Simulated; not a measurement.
# SLi2, PBE0: a self-consistent calculation at fixed positions

Program: an electronic-structure code (development build), plane waves with its own PAW datasets. The cell matches entry 1537944 of the Crystallography Open Database, at 0.976 times its volume per atom.

## Input

Lengths are in Å, energies in eV and positions fractional. Keys for the starting density, mixing and convergence are left out.

```yaml
crystal:
  lattice:
    - [0.0, 2.821629, 2.821629]
    - [2.821629, 0.0, 2.821629]
    - [2.821629, 2.821629, 0.0]
  atoms:
    - { symbol: S, position: [0.0, 0.0, 0.0] }
    - { symbol: Li, position: [0.25, 0.25, 0.25] }
    - { symbol: Li, position: [0.75, 0.75, 0.75] }
kpoints:
  mp_grid: { grid: [3, 3, 3], shift: [0, 0, 0] }
magnetization:
  spin_polarized: false
scf:
  occupations: { method: methfessel_paxton, width: 0.0845 }
hamiltonian:
  pseudopotentials: { kind: paw }
  xc: pbe0
basis:
  ecutwfc: 420
```

## Result

The hybrid ran on the mesh above. Its free energy and density were then corrected to a 6×6×6 mesh, by adding the change that a PBE run showed between the two meshes.

- Free energy: -1316.6391 eV per cell, -438.8797 eV per atom (its zero depends on the PAW datasets)
- Valence electrons: 12
- k-points at the start of the run: 4
- Spin: not polarised

Electrons near each atom are the smooth valence density's integral over a sphere (radii in Å: S 1.32, Li 1.40). The spheres may overlap, only waves up to 11 Å⁻¹ are summed, and the values aren't ionic charges.

| Atom | Electrons |
|---|---|
| S 1 | 5.45 |
| Li 2 | 2.94 |
| Li 3 | 2.94 |

Long-wave Fourier components of the smooth valence density, as its integral over the cell times exp(-iG·r), in electrons:

| h k l | d, Å | Re | Im |
|---|---|---|---|
| 0 1 0 | 3.258 | 3.12 | 0.00 |
| 1 0 0 | 3.258 | 3.12 | 0.00 |
| 0 0 1 | 3.258 | 3.12 | 0.00 |
| 1 1 1 | 3.258 | 3.12 | 0.00 |
| 0 1 1 | 2.822 | -1.20 | 0.00 |
| 1 0 1 | 2.822 | -1.20 | 0.00 |
| 1 1 0 | 2.822 | -1.20 | 0.00 |
| 0 1 -1 | 1.995 | 3.72 | 0.00 |
| 1 0 -1 | 1.995 | 3.72 | 0.00 |
| 1 1 2 | 1.995 | 3.72 | 0.00 |
| 1 2 1 | 1.995 | 3.72 | 0.00 |
| 1 -1 0 | 1.995 | 3.72 | 0.00 |
| 2 1 1 | 1.995 | 3.72 | 0.00 |
| 0 2 1 | 1.702 | 0.18 | 0.00 |

This state isn't known to be the ground state.
